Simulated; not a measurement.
# Pb2Cl2F2, a composed functional: a self-consistent calculation at fixed positions

Program: an electronic-structure code (development build), plane waves with its own PAW datasets. The cell matches entry 1011046 of the Crystallography Open Database, at 0.998 times its volume per atom.

## Input

Lengths are in Å, energies in eV and positions fractional. Keys for the starting density, mixing and convergence are left out.

```yaml
crystal:
  lattice:
    - [4.087082, 0.0, 0.0]
    - [0.0, 4.087082, 0.0]
    - [0.0, 0.0, 7.204856]
  atoms:
    - { symbol: Pb, position: [0.0, 0.5, 0.205] }
    - { symbol: Pb, position: [0.5, 0.0, 0.795] }
    - { symbol: Cl, position: [0.0, 0.5, 0.65] }
    - { symbol: Cl, position: [0.5, 0.0, 0.35] }
    - { symbol: F, position: [0.5, 0.5, 0.0] }
    - { symbol: F, position: [0.0, 0.0, 0.0] }
kpoints:
  mp_grid: { grid: [3, 3, 2], shift: [0, 0, 0] }
magnetization:
  spin_polarized: false
scf:
  occupations: { method: fermi_dirac, width: 0.1235 }
hamiltonian:
  pseudopotentials: { kind: paw }
  xc: { preset: r2scan0, exx: 0.385 }
basis:
  ecutwfc: 500
```

## Result

The hybrid ran on the mesh above. Its free energy and density were then corrected to a 5×5×3 mesh, by adding the change that an r2SCAN run showed between the two meshes.

- Free energy: -27624.5678 eV per cell, -4604.0946 eV per atom (its zero depends on the PAW datasets)
- Valence electrons: 56
- k-points at the start of the run: 6
- Spin: not polarised

Electrons near each atom are the smooth valence density's integral over a sphere (radii in Å: Pb 1.40, Cl 1.28, F 0.96). The spheres may overlap, only waves up to 11 Å⁻¹ are summed, and the values aren't ionic charges.

| Atom | Electrons |
|---|---|
| Pb 1 | 11.68 |
| Pb 2 | 11.68 |
| Cl 3 | 6.25 |
| Cl 4 | 6.25 |
| F 5 | 6.76 |
| F 6 | 6.76 |

Long-wave Fourier components of the smooth valence density, as its integral over the cell times exp(-iG·r), in electrons:

| h k l | d, Å | Re | Im |
|---|---|---|---|
| 0 0 1 | 7.205 | 12.9 | 0.00 |
| 0 0 2 | 3.602 | -5.46 | 0.00 |
| 0 1 1 | 3.555 | 0.00 | 9.50 |
| 0 1 -1 | 3.555 | 0.00 | -9.50 |
| 1 0 1 | 3.555 | 0.00 | -9.50 |
| 1 0 -1 | 3.555 | 0.00 | 9.50 |
| 1 1 0 | 2.890 | -10.2 | 0.00 |
| 1 -1 0 | 2.890 | -10.2 | 0.00 |
| 0 1 2 | 2.703 | 0.00 | 12.8 |
| 0 1 -2 | 2.703 | 0.00 | -12.8 |
| 1 0 2 | 2.703 | 0.00 | -12.8 |
| 1 0 -2 | 2.703 | 0.00 | 12.8 |
| 1 1 1 | 2.682 | 10.2 | 0.00 |
| 1 1 -1 | 2.682 | 10.2 | 0.00 |

This state isn't known to be the ground state.
